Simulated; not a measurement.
# Ba3Cr2N8, a composed functional: a self-consistent calculation at fixed positions

Program: an electronic-structure code (development build), plane waves with its own PAW datasets. The cell is a known structure type with other elements put in, at an estimated volume. It was generated, and needn't be a real material.

## Input

Lengths are in Å, energies in eV and positions fractional. Keys for the starting density, mixing and convergence are left out.

```yaml
crystal:
  lattice:
    - [5.85747686, 0.0, 0.0]
    - [-2.92873843, 5.07272877, 0.0]
    - [-2.92873843, 1.69090993, 7.21671003]
  atoms:
    - { symbol: Ba, position: [0.0, 0.0, 0.0] }
    - { symbol: Ba, position: [0.79487, 0.20513, 0.3846] }
    - { symbol: Ba, position: [0.20513, 0.79487, 0.6154] }
    - { symbol: Cr, position: [0.40732, 0.59268, 0.22197] }
    - { symbol: Cr, position: [0.59268, 0.40732, 0.77803] }
    - { symbol: "N", position: [0.75781, 0.72709, 0.30363] }
    - { symbol: "N", position: [0.27291, 0.72709, 0.30363] }
    - { symbol: "N", position: [0.27291, 0.24219, 0.30363] }
    - { symbol: "N", position: [0.72709, 0.75781, 0.69637] }
    - { symbol: "N", position: [0.72709, 0.27291, 0.69637] }
    - { symbol: "N", position: [0.24219, 0.27291, 0.69637] }
    - { symbol: "N", position: [0.32819, 0.67181, 0.98458] }
    - { symbol: "N", position: [0.67181, 0.32819, 0.01542] }
kpoints:
  mp_grid: { grid: [4, 4, 3], shift: [0.5, 0.5, 0.5] }
magnetization:
  spin_polarized: false
scf:
  occupations: { method: fermi_dirac }
  lower_state_search: "off"
hamiltonian:
  pseudopotentials: { kind: paw }
  xc: { exchange: slater, correlation: lda }
total_charge: -2
basis:
  ecutwfc: 420
```

## Result

- Free energy: -26961.3814 eV per cell, -2073.9524 eV per atom (its zero depends on the PAW datasets)
- Energy extrapolated to zero smearing: -26961.1440 eV per cell
- Valence electrons: 100
- k-points at the start of the run: 16
- Spin: not polarised

Electrons near each atom are the smooth valence density's integral over a sphere (radii in Å: Ba 1.40, Cr 1.40, N 1.02). The spheres may overlap, only waves up to 11 Å⁻¹ are summed, and the values aren't ionic charges.

| Atom | Electrons |
|---|---|
| Ba 1 | 7.43 |
| Ba 2 | 7.47 |
| Ba 3 | 7.47 |
| Cr 4 | 15.84 |
| Cr 5 | 15.84 |
| N 6 | 4.76 |
| N 7 | 4.76 |
| N 8 | 4.76 |
| N 9 | 4.76 |
| N 10 | 4.76 |
| N 11 | 4.76 |
| N 12 | 4.74 |
| N 13 | 4.74 |

Long-wave Fourier components of the smooth valence density, as its integral over the cell times exp(-iG·r), in electrons:

| h k l | d, Å | Re | Im |
|---|---|---|---|
| 0 0 1 | 7.217 | 0.47 | 0.00 |
| 0 1 0 | 4.939 | -15.9 | 0.00 |
| 1 0 0 | 4.939 | -15.9 | 0.00 |
| 1 -1 -1 | 4.939 | -15.9 | 0.00 |
| 0 1 1 | 4.593 | 8.78 | 0.00 |
| 1 0 -1 | 4.593 | 8.78 | 0.00 |
| 1 -1 0 | 4.593 | 8.78 | 0.00 |
| 0 1 -1 | 3.701 | -15.3 | 0.00 |
| 1 0 1 | 3.701 | -15.3 | 0.00 |
| 1 -1 -2 | 3.701 | -15.3 | 0.00 |
| 0 0 2 | 3.608 | -24.4 | 0.00 |
| 0 1 2 | 3.293 | 23.3 | 0.00 |
| 1 0 -2 | 3.293 | 23.3 | 0.00 |
| 1 -1 1 | 3.293 | 23.3 | 0.00 |

This state isn't known to be the ground state.
